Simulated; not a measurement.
# Pd4Co4O8, PBE: a self-consistent calculation at fixed positions

Program: an electronic-structure code (development build), plane waves with its own PAW datasets. The cell is strained, with displaced atoms. It was generated, and needn't be a real material.

## Input

Lengths are in Å, energies in eV and positions fractional. Keys for the starting density, mixing and convergence are left out.

```yaml
crystal:
  lattice:
    - [2.922207, 5.430607, -0.022285]
    - [-2.848967, 5.388321, 0.103651]
    - [-0.144119, -1.753949, 5.868544]
  atoms:
    - { symbol: Pd, position: [0.996462, 0.000987, 0.003154] }
    - { symbol: Pd, position: [0.968979, 0.520868, 0.998539] }
    - { symbol: Pd, position: [0.486685, 0.001402, 0.981742] }
    - { symbol: Pd, position: [0.508012, 0.47967, 0.009281] }
    - { symbol: Co, position: [0.279208, 0.236071, 0.47927] }
    - { symbol: Co, position: [0.304504, 0.701214, 0.497402] }
    - { symbol: Co, position: [0.741866, 0.252159, 0.487088] }
    - { symbol: Co, position: [0.74477, 0.744193, 0.523201] }
    - { symbol: O, position: [0.059436, 0.038107, 0.345544] }
    - { symbol: O, position: [0.023193, 0.573397, 0.269987] }
    - { symbol: O, position: [0.559476, 0.062483, 0.312842] }
    - { symbol: O, position: [0.55939, 0.572469, 0.312866] }
    - { symbol: O, position: [0.406231, 0.466939, 0.646545] }
    - { symbol: O, position: [0.418306, 0.959309, 0.678422] }
    - { symbol: O, position: [0.966865, 0.427759, 0.690342] }
    - { symbol: O, position: [0.954855, 0.920303, 0.654553] }
kpoints:
  mp_grid: { grid: [4, 4, 3], shift: [0.0, 0.5, 0.5] }
magnetization:
  spin_polarized: false
scf:
  occupations: { method: fermi_dirac }
  lower_state_search: "off"
hamiltonian:
  pseudopotentials: { kind: paw }
  xc: pbe
basis:
  ecutwfc: 420
```

## Result

- Free energy: -52921.3087 eV per cell, -3307.5818 eV per atom (its zero depends on the PAW datasets)
- Energy extrapolated to zero smearing: -52921.1065 eV per cell
- Valence electrons: 188
- k-points at the start of the run: 24
- Spin: not polarised

Electrons near each atom are the smooth valence density's integral over a sphere (radii in Å: Pd 1.40, Co 1.39, O 0.95). The spheres may overlap, only waves up to 11 Å⁻¹ are summed, and the values aren't ionic charges.

| Atom | Electrons |
|---|---|
| Pd 1 | 17.25 |
| Pd 2 | 18.52 |
| Pd 3 | 17.72 |
| Pd 4 | 17.50 |
| Co 5 | 17.00 |
| Co 6 | 18.03 |
| Co 7 | 16.97 |
| Co 8 | 16.87 |
| O 9 | 5.62 |
| O 10 | 5.89 |
| O 11 | 5.67 |
| O 12 | 5.76 |
| O 13 | 5.83 |
| O 14 | 5.75 |
| O 15 | 5.68 |
| O 16 | 5.57 |

Long-wave Fourier components of the smooth valence density, as its integral over the cell times exp(-iG·r), in electrons:

| h k l | d, Å | Re | Im |
|---|---|---|---|
| 0 0 1 | 5.877 | -17.1 | -1.70 |
| 1 1 0 | 5.195 | -0.63 | 0.09 |
| 1 0 0 | 5.044 | -7.56 | 2.08 |
| 0 1 0 | 5.040 | -3.20 | 1.06 |
| 1 1 -1 | 4.577 | -4.16 | 3.67 |
| 1 0 -1 | 4.207 | 7.90 | 2.30 |
| 0 1 -1 | 4.022 | 5.34 | -1.78 |
| 0 1 1 | 3.655 | -1.91 | 2.15 |
| 1 0 1 | 3.535 | 8.78 | 3.34 |
| 1 1 1 | 3.445 | -1.75 | -5.47 |
| 2 1 -1 | 2.984 | -3.64 | -1.98 |
| 2 1 0 | 2.970 | -1.49 | -0.76 |
| 1 2 0 | 2.967 | -0.88 | -2.35 |
| 0 0 2 | 2.939 | 73.4 | -0.23 |

This state isn't known to be the ground state.
